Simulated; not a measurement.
# PtCdN6C6, a composed functional: a self-consistent calculation at fixed positions

Program: an electronic-structure code (development build), plane waves with its own PAW datasets. The cell matches entry 4100926 of the Crystallography Open Database, at 0.997 times its volume per atom.

## Input

Lengths are in Å, energies in eV and positions fractional. Keys for the starting density, mixing and convergence are left out.

```yaml
crystal:
  lattice:
    - [0.0, 5.45944821, 5.45944821]
    - [5.45944821, 0.0, 5.45944821]
    - [5.45944821, 5.45944821, 0.0]
  atoms:
    - { symbol: Pt, position: [0.0, 0.0, 0.0] }
    - { symbol: Cd, position: [0.5, 0.5, 0.5] }
    - { symbol: "N", position: [0.2854, 0.2854, 0.7146] }
    - { symbol: "N", position: [0.7146, 0.7146, 0.2854] }
    - { symbol: "N", position: [0.7146, 0.2854, 0.2854] }
    - { symbol: "N", position: [0.2854, 0.7146, 0.7146] }
    - { symbol: "N", position: [0.2854, 0.7146, 0.2854] }
    - { symbol: "N", position: [0.7146, 0.2854, 0.7146] }
    - { symbol: C, position: [0.1855, 0.1855, 0.8145] }
    - { symbol: C, position: [0.8145, 0.8145, 0.1855] }
    - { symbol: C, position: [0.8145, 0.1855, 0.1855] }
    - { symbol: C, position: [0.1855, 0.8145, 0.8145] }
    - { symbol: C, position: [0.1855, 0.8145, 0.1855] }
    - { symbol: C, position: [0.8145, 0.1855, 0.8145] }
kpoints:
  mp_grid: { grid: [3, 3, 3], shift: [0.0, 0.0, 0.0] }
magnetization:
  spin_polarized: false
scf:
  occupations: { method: fermi_dirac }
  lower_state_search: "off"
hamiltonian:
  pseudopotentials: { kind: paw }
  xc: { exchange: b88, correlation: vwn5 }
basis:
  ecutwfc: 420
```

## Result

- Free energy: -24870.6923 eV per cell, -1776.4780 eV per atom (its zero depends on the PAW datasets)
- Energy extrapolated to zero smearing: -24870.6923 eV per cell
- Valence electrons: 92
- k-points at the start of the run: 4
- Spin: not polarised

Electrons near each atom are the smooth valence density's integral over a sphere (radii in Å: Pt 1.40, Cd 1.40, N 1.02, C 1.06). The spheres may overlap, only waves up to 11 Å⁻¹ are summed, and the values aren't ionic charges.

| Atom | Electrons |
|---|---|
| Pt 1 | 17.72 |
| Cd 2 | 18.60 |
| N 3 | 5.51 |
| N 4 | 5.51 |
| N 5 | 5.51 |
| N 6 | 5.51 |
| N 7 | 5.51 |
| N 8 | 5.51 |
| C 9 | 4.97 |
| C 10 | 4.97 |
| C 11 | 4.97 |
| C 12 | 4.97 |
| C 13 | 4.97 |
| C 14 | 4.97 |

Long-wave Fourier components of the smooth valence density, as its integral over the cell times exp(-iG·r), in electrons:

| h k l | d, Å | Re | Im |
|---|---|---|---|
| 0 1 0 | 6.304 | -0.13 | 0.00 |
| 1 0 0 | 6.304 | -0.13 | 0.00 |
| 0 0 1 | 6.304 | -0.13 | 0.00 |
| 1 1 1 | 6.304 | -0.13 | 0.00 |
| 0 1 1 | 5.459 | 50.9 | 0.00 |
| 1 0 1 | 5.459 | 50.9 | 0.00 |
| 1 1 0 | 5.459 | 50.9 | 0.00 |
| 0 1 -1 | 3.860 | 19.8 | 0.00 |
| 1 0 -1 | 3.860 | 19.8 | 0.00 |
| 1 1 2 | 3.860 | 19.8 | 0.00 |
| 1 2 1 | 3.860 | 19.8 | 0.00 |
| 1 -1 0 | 3.860 | 19.8 | 0.00 |
| 2 1 1 | 3.860 | 19.8 | 0.00 |
| 0 1 2 | 3.292 | -2.03 | 0.00 |

This state isn't known to be the ground state.
